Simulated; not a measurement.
# La2Se4V2O2, PBE: a self-consistent calculation at fixed positions

Program: an electronic-structure code (development build), plane waves with its own PAW datasets. The cell is a crystal's, with a point defect. It was generated, and needn't be a real material.

## Input

Lengths are in Å, energies in eV and positions fractional. Keys for the starting density, mixing and convergence are left out.

```yaml
crystal:
  lattice:
    - [0.008027, 3.871551, -0.007786]
    - [5.819315, -1.923678, -0.015569]
    - [0.05611, 0.016963, -8.360915]
  atoms:
    - { symbol: La, position: [0.202591, 0.453034, 0.802224] }
    - { symbol: La, position: [0.756179, 0.543669, 0.186686] }
    - { symbol: Se, position: [0.978448, 0.902363, 0.799371] }
    - { symbol: Se, position: [0.078099, 0.11045, 0.18925] }
    - { symbol: V, position: [0.637888, 0.280559, 0.522524] }
    - { symbol: Se, position: [0.371988, 0.745062, 0.461204] }
    - { symbol: Se, position: [0.488681, 0.979139, 0.005776] }
    - { symbol: V, position: [0.019147, 0.011898, 0.499231] }
    - { symbol: O, position: [0.645405, 0.316288, 0.941506] }
    - { symbol: O, position: [0.339201, 0.659016, 0.054051] }
kpoints:
  mp_grid: { grid: [5, 3, 2], shift: [0.5, 0.5, 0.0] }
magnetization:
  spin_polarized: false
scf:
  occupations: { method: cold, width: 0.0249 }
  lower_state_search: "off"
hamiltonian:
  pseudopotentials: { kind: paw }
  xc: pbe
basis:
  ecutwfc: 420
```

## Result

- Free energy: -41339.5851 eV per cell, -4133.9585 eV per atom (its zero depends on the PAW datasets)
- Energy extrapolated to zero smearing: -41339.5846 eV per cell
- Valence electrons: 124
- k-points at the start of the run: 16
- Spin: not polarised

Electrons near each atom are the smooth valence density's integral over a sphere (radii in Å: La 1.40, Se 1.40, V 1.40, O 0.95). The spheres may overlap, only waves up to 11 Å⁻¹ are summed, and the values aren't ionic charges.

| Atom | Electrons |
|---|---|
| La 1 | 8.31 |
| La 2 | 8.34 |
| Se 3 | 15.11 |
| Se 4 | 15.12 |
| V 5 | 12.02 |
| Se 6 | 15.11 |
| Se 7 | 15.36 |
| V 8 | 12.30 |
| O 9 | 5.70 |
| O 10 | 5.78 |

Long-wave Fourier components of the smooth valence density, as its integral over the cell times exp(-iG·r), in electrons:

| h k l | d, Å | Re | Im |
|---|---|---|---|
| 0 0 1 | 8.361 | 3.90 | -1.76 |
| 0 1 0 | 5.823 | 24.6 | 2.52 |
| 0 1 1 | 4.801 | -1.08 | -1.01 |
| 0 1 -1 | 4.756 | 6.25 | -1.52 |
| 0 0 2 | 4.180 | 22.7 | 0.60 |
| 1 0 0 | 3.678 | 1.77 | -7.78 |
| 1 -1 0 | 3.669 | 2.55 | -1.17 |
| 0 1 2 | 3.412 | -2.06 | 2.28 |
| 0 1 -2 | 3.380 | 17.3 | 2.83 |
| 1 0 1 | 3.376 | -7.49 | 4.30 |
| 1 -1 1 | 3.361 | 1.26 | -1.38 |
| 1 -1 -1 | 3.359 | -7.54 | -0.63 |
| 1 0 -1 | 3.358 | -0.42 | -3.67 |
| 0 2 0 | 2.912 | 7.15 | 2.70 |

This state isn't known to be the ground state.
